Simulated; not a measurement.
# LuMo, r2SCAN: a self-consistent calculation at fixed positions

Program: an electronic-structure code (development build), plane waves with its own PAW datasets. The cell is a known structure type with other elements put in, at an estimated volume. It was generated, and needn't be a real material.

## Input

Lengths are in Å, energies in eV and positions fractional. Keys for the starting density, mixing and convergence are left out.

```yaml
crystal:
  lattice:
    - [0.0, 2.607599, 2.607599]
    - [2.607599, 0.0, 2.607599]
    - [2.607599, 2.607599, 0.0]
  atoms:
    - { symbol: Lu, position: [0.5, 0.5, 0.5] }
    - { symbol: Mo, position: [0.0, 0.0, 0.0] }
kpoints:
  mp_grid: { grid: [6, 6, 6], shift: [0.0, 0.0, 0.0] }
magnetization:
  spin_polarized: false
scf:
  occupations: { method: fermi_dirac, width: 0.0171 }
  lower_state_search: "off"
hamiltonian:
  pseudopotentials: { kind: paw }
  xc: r2scan
basis:
  ecutwfc: 500
```

## Result

- Free energy: -19708.0269 eV per cell, -9854.0135 eV per atom (its zero depends on the PAW datasets)
- Energy extrapolated to zero smearing: -19708.0262 eV per cell
- Valence electrons: 39
- k-points at the start of the run: 16
- Spin: not polarised

Electrons near each atom are the smooth valence density's integral over a sphere (radii in Å: Lu 1.40, Mo 1.40). The spheres may overlap, only waves up to 11 Å⁻¹ are summed, and the values aren't ionic charges.

| Atom | Electrons |
|---|---|
| Lu 1 | 23.67 |
| Mo 2 | 13.05 |

Long-wave Fourier components of the smooth valence density, as its integral over the cell times exp(-iG·r), in electrons:

| h k l | d, Å | Re | Im |
|---|---|---|---|
| 0 0 1 | 3.011 | -9.48 | 0.00 |
| 0 1 0 | 3.011 | -9.48 | 0.00 |
| 1 0 0 | 3.011 | -9.48 | 0.00 |
| 1 1 1 | 3.011 | -9.48 | 0.00 |
| 0 1 1 | 2.608 | 22.3 | 0.00 |
| 1 0 1 | 2.608 | 22.3 | 0.00 |
| 1 1 0 | 2.608 | 22.3 | 0.00 |
| 0 1 -1 | 1.844 | 15.2 | 0.00 |
| 1 0 -1 | 1.844 | 15.2 | 0.00 |
| 1 1 2 | 1.844 | 15.2 | 0.00 |
| 1 2 1 | 1.844 | 15.2 | 0.00 |
| 1 -1 0 | 1.844 | 15.2 | 0.00 |
| 2 1 1 | 1.844 | 15.2 | 0.00 |
| 0 1 2 | 1.572 | -6.67 | 0.00 |

This state isn't known to be the ground state.
